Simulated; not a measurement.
# O12Ag12K12, revPBE: a self-consistent calculation at fixed positions

Program: an electronic-structure code (development build), plane waves with its own PAW datasets. The cell is a slab in vacuum. It was generated, and needn't be a real material.

## Input

Lengths are in Å, energies in eV and positions fractional. Keys for the starting density, mixing and convergence are left out.

```yaml
crystal:
  lattice:
    - [7.486996, 0.0, 0.0]
    - [-1.84662, 5.078141, 0.0]
    - [0.0, 0.0, 31.452712]
  atoms:
    - { symbol: O, position: [0.220504, 0.38039, 0.04738] }
    - { symbol: O, position: [0.243296, 0.946049, 0.274026] }
    - { symbol: O, position: [0.284394, 0.488503, 0.499664] }
    - { symbol: O, position: [0.792618, 0.630672, 0.044797] }
    - { symbol: O, position: [0.843079, 0.236829, 0.274266] }
    - { symbol: O, position: [0.884311, 0.846854, 0.489375] }
    - { symbol: O, position: [0.799712, 0.701147, 0.183236] }
    - { symbol: O, position: [0.862435, 0.281482, 0.404655] }
    - { symbol: O, position: [0.893257, 0.801934, 0.633204] }
    - { symbol: O, position: [0.222368, 0.48108, 0.1778] }
    - { symbol: O, position: [0.254068, 0.968186, 0.404778] }
    - { symbol: O, position: [0.304024, 0.56642, 0.629997] }
    - { symbol: Ag, position: [0.481014, 0.491707, 0.044304] }
    - { symbol: Ag, position: [0.55576, 0.109079, 0.276233] }
    - { symbol: Ag, position: [0.565352, 0.640226, 0.492284] }
    - { symbol: Ag, position: [0.814125, 0.654956, 0.108926] }
    - { symbol: Ag, position: [0.836961, 0.258709, 0.344283] }
    - { symbol: Ag, position: [0.860791, 0.812119, 0.565719] }
    - { symbol: Ag, position: [0.544276, 0.564046, 0.178171] }
    - { symbol: Ag, position: [0.534687, 0.143412, 0.403238] }
    - { symbol: Ag, position: [0.578593, 0.697931, 0.620691] }
    - { symbol: Ag, position: [0.215196, 0.380695, 0.112941] }
    - { symbol: Ag, position: [0.253449, 0.949411, 0.331799] }
    - { symbol: Ag, position: [0.29142, 0.517784, 0.565877] }
    - { symbol: K, position: [0.210949, 0.90722, 0.043424] }
    - { symbol: K, position: [0.222505, 0.412785, 0.266219] }
    - { symbol: K, position: [0.271165, 0.037266, 0.489294] }
    - { symbol: K, position: [0.851503, 0.215934, 0.03899] }
    - { symbol: K, position: [0.878537, 0.749573, 0.266394] }
    - { symbol: K, position: [0.903235, 0.332753, 0.486809] }
    - { symbol: K, position: [0.842382, 0.175419, 0.188706] }
    - { symbol: K, position: [0.875242, 0.746516, 0.407317] }
    - { symbol: K, position: [0.918102, 0.357221, 0.636291] }
    - { symbol: K, position: [0.209361, 0.91582, 0.186137] }
    - { symbol: K, position: [0.259002, 0.485715, 0.415775] }
    - { symbol: K, position: [0.290183, 0.031631, 0.634098] }
kpoints:
  mp_grid: { grid: [3, 4, 1], shift: [0.0, 0.5, 0.0] }
magnetization:
  spin_polarized: false
scf:
  occupations: { method: fermi_dirac }
  lower_state_search: "off"
hamiltonian:
  pseudopotentials: { kind: paw }
  xc: revpbe
basis:
  ecutwfc: 420
```

## Result

- Free energy: -116463.6718 eV per cell, -3235.1020 eV per atom (its zero depends on the PAW datasets)
- Energy extrapolated to zero smearing: -116463.6712 eV per cell
- Valence electrons: 408
- k-points at the start of the run: 6
- Spin: not polarised

Electrons near each atom are the smooth valence density's integral over a sphere (radii in Å: O 0.95, Ag 1.40, K 1.40). The spheres may overlap, only waves up to 11 Å⁻¹ are summed, and the values aren't ionic charges.

| Atom | Electrons |
|---|---|
| O 1 | 5.70 |
| O 2 | 5.70 |
| O 3 | 5.63 |
| O 4 | 5.56 |
| O 5 | 5.58 |
| O 6 | 5.49 |
| O 7 | 5.67 |
| O 8 | 5.62 |
| O 9 | 5.51 |
| O 10 | 5.54 |
| O 11 | 5.58 |
| O 12 | 5.63 |
| Ag 13 | 18.42 |
| Ag 14 | 18.16 |
| Ag 15 | 18.14 |
| Ag 16 | 18.08 |
| Ag 17 | 18.30 |
| Ag 18 | 18.01 |
| Ag 19 | 18.45 |
| Ag 20 | 18.16 |
| Ag 21 | 18.28 |
| Ag 22 | 18.16 |
| Ag 23 | 18.44 |
| Ag 24 | 18.23 |
| K 25 | 7.87 |
| K 26 | 7.89 |
| K 27 | 7.92 |
| K 28 | 7.89 |
| K 29 | 7.90 |
| K 30 | 7.89 |
| K 31 | 7.90 |
| K 32 | 7.92 |
| K 33 | 7.87 |
| K 34 | 7.90 |
| K 35 | 7.89 |
| K 36 | 7.86 |

Long-wave Fourier components of the smooth valence density, as its integral over the cell times exp(-iG·r), in electrons:

| h k l | d, Å | Re | Im |
|---|---|---|---|
| 0 0 1 | 31.453 | -88.1 | -142 |
| 0 0 2 | 15.726 | 42.6 | -77.4 |
| 0 0 3 | 10.484 | 9.89 | -1.54 |
| 0 0 4 | 7.863 | -36.6 | -49.2 |
| 1 0 0 | 7.036 | -19.2 | 0.56 |
| 1 0 1 | 6.867 | 9.03 | 0.09 |
| 1 0 -1 | 6.867 | 5.72 | -6.94 |
| 1 0 2 | 6.423 | -8.23 | -3.21 |
| 1 0 -2 | 6.423 | -3.75 | -5.23 |
| 0 0 5 | 6.290 | 16.5 | -34.3 |
| 1 0 3 | 5.842 | -0.33 | -5.63 |
| 1 0 -3 | 5.842 | 2.69 | 0.70 |
| 1 0 4 | 5.243 | -23.1 | -13.3 |
| 1 0 -4 | 5.243 | -1.77 | 9.90 |

This state isn't known to be the ground state.
